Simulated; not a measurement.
# Tl4Pd2Sr2, RPBE: a self-consistent calculation at fixed positions

Program: an electronic-structure code (development build), plane waves with its own PAW datasets. The cell matches entry 4313943 of the Crystallography Open Database, at 1.008 times its volume per atom.

## Input

Lengths are in Å, energies in eV and positions fractional. Keys for the starting density, mixing and convergence are left out.

```yaml
crystal:
  lattice:
    - [4.507907, 0.0, 0.0]
    - [2.253954, -5.518577, 0.0]
    - [0.0, 0.0, -8.169579]
  atoms:
    - { symbol: Tl, position: [0.14675, 0.7065, 0.44842] }
    - { symbol: Tl, position: [0.85325, 0.2935, 0.94842] }
    - { symbol: Tl, position: [0.85325, 0.2935, 0.55158] }
    - { symbol: Tl, position: [0.14675, 0.7065, 0.05158] }
    - { symbol: Pd, position: [0.28169, 0.43662, 0.75] }
    - { symbol: Pd, position: [0.71831, 0.56338, 0.25] }
    - { symbol: Sr, position: [0.43484, 0.13032, 0.25] }
    - { symbol: Sr, position: [0.56516, 0.86968, 0.75] }
kpoints:
  mp_grid: { grid: [4, 3, 3], shift: [0.5, 0.0, 0.0] }
magnetization:
  spin_polarized: false
scf:
  occupations: { method: fermi_dirac }
  lower_state_search: "off"
hamiltonian:
  pseudopotentials: { kind: paw }
  xc: rpbe
basis:
  ecutwfc: 420
```

## Result

- Free energy: -66902.6262 eV per cell, -8362.8283 eV per atom (its zero depends on the PAW datasets)
- Energy extrapolated to zero smearing: -66902.5731 eV per cell
- Valence electrons: 108
- k-points at the start of the run: 12
- Spin: not polarised

Electrons near each atom are the smooth valence density's integral over a sphere (radii in Å: Tl 1.40, Pd 1.40, Sr 1.40). The spheres may overlap, only waves up to 11 Å⁻¹ are summed, and the values aren't ionic charges.

| Atom | Electrons |
|---|---|
| Tl 1 | 11.36 |
| Tl 2 | 11.36 |
| Tl 3 | 11.36 |
| Tl 4 | 11.36 |
| Pd 5 | 17.29 |
| Pd 6 | 17.29 |
| Sr 7 | 8.04 |
| Sr 8 | 8.04 |

Long-wave Fourier components of the smooth valence density, as its integral over the cell times exp(-iG·r), in electrons:

| h k l | d, Å | Re | Im |
|---|---|---|---|
| 0 1 0 | 5.519 | -30.2 | 0.00 |
| 0 1 1 | 4.573 | 13.5 | 0.00 |
| 0 1 -1 | 4.573 | -13.5 | 0.00 |
| 1 0 0 | 4.173 | 4.95 | 0.00 |
| 1 1 0 | 4.173 | 4.95 | 0.00 |
| 0 0 2 | 4.085 | -11.9 | 0.00 |
| 1 0 1 | 3.716 | 13.4 | 0.00 |
| 1 0 -1 | 3.716 | -13.4 | 0.00 |
| 1 1 1 | 3.716 | -13.4 | 0.00 |
| 1 1 -1 | 3.716 | 13.4 | 0.00 |
| 0 1 2 | 3.283 | 9.62 | 0.00 |
| 0 1 -2 | 3.283 | 9.62 | 0.00 |
| 1 0 2 | 2.919 | 25.7 | 0.00 |
| 1 0 -2 | 2.919 | 25.7 | 0.00 |

This state isn't known to be the ground state.
